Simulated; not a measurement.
# AgCd2Au, r2SCAN: a self-consistent calculation at fixed positions

Program: an electronic-structure code (development build), plane waves with its own PAW datasets. The cell is strained, with displaced atoms. It was generated, and needn't be a real material.

## Input

Lengths are in Å, energies in eV and positions fractional. Keys for the starting density, mixing and convergence are left out.

```yaml
crystal:
  lattice:
    - [0.014453, 3.356596, 3.317982]
    - [3.265183, 0.068795, 3.26364]
    - [3.355512, 3.392583, -0.021534]
  atoms:
    - { symbol: Ag, position: [0.99308, 0.000683, 0.007889] }
    - { symbol: Cd, position: [0.247948, 0.246366, 0.24505] }
    - { symbol: Cd, position: [0.754723, 0.755761, 0.739421] }
    - { symbol: Au, position: [0.502802, 0.495096, 0.505898] }
kpoints:
  mp_grid: { grid: [5, 5, 5], shift: [0.5, 0.0, 0.5] }
magnetization:
  spin_polarized: false
scf:
  occupations: { method: methfessel_paxton, width: 0.0186 }
  lower_state_search: "off"
hamiltonian:
  pseudopotentials: { kind: paw }
  xc: r2scan
basis:
  ecutwfc: 500
```

## Result

- Free energy: -37304.3774 eV per cell, -9326.0943 eV per atom (its zero depends on the PAW datasets)
- Energy extrapolated to zero smearing: -37304.3773 eV per cell
- Valence electrons: 78
- k-points at the start of the run: 63
- Spin: not polarised

Electrons near each atom are the smooth valence density's integral over a sphere (radii in Å: Ag 1.40, Cd 1.40, Au 1.40). The spheres may overlap, only waves up to 11 Å⁻¹ are summed, and the values aren't ionic charges.

| Atom | Electrons |
|---|---|
| Ag 1 | 18.12 |
| Cd 2 | 18.82 |
| Cd 3 | 18.82 |
| Au 4 | 17.92 |

Long-wave Fourier components of the smooth valence density, as its integral over the cell times exp(-iG·r), in electrons:

| h k l | d, Å | Re | Im |
|---|---|---|---|
| 0 0 1 | 3.884 | 0.05 | -0.23 |
| 1 1 1 | 3.850 | -0.42 | 0.15 |
| 1 0 0 | 3.829 | 1.26 | 0.88 |
| 0 1 0 | 3.745 | 1.53 | -0.49 |
| 1 0 1 | 3.339 | -2.39 | -1.95 |
| 0 1 1 | 3.301 | -2.38 | -2.02 |
| 1 1 0 | 3.301 | -2.36 | 1.13 |
| 1 1 2 | 2.386 | 41.7 | 0.67 |
| 1 0 -1 | 2.362 | 41.3 | -0.14 |
| 2 1 1 | 2.360 | 41.3 | 0.52 |
| 0 1 -1 | 2.335 | 40.8 | -0.15 |
| 1 -1 0 | 2.311 | 40.4 | 0.02 |
| 1 2 1 | 2.308 | 40.3 | 0.50 |
| 2 1 2 | 2.028 | 2.04 | 0.48 |

This state isn't known to be the ground state.
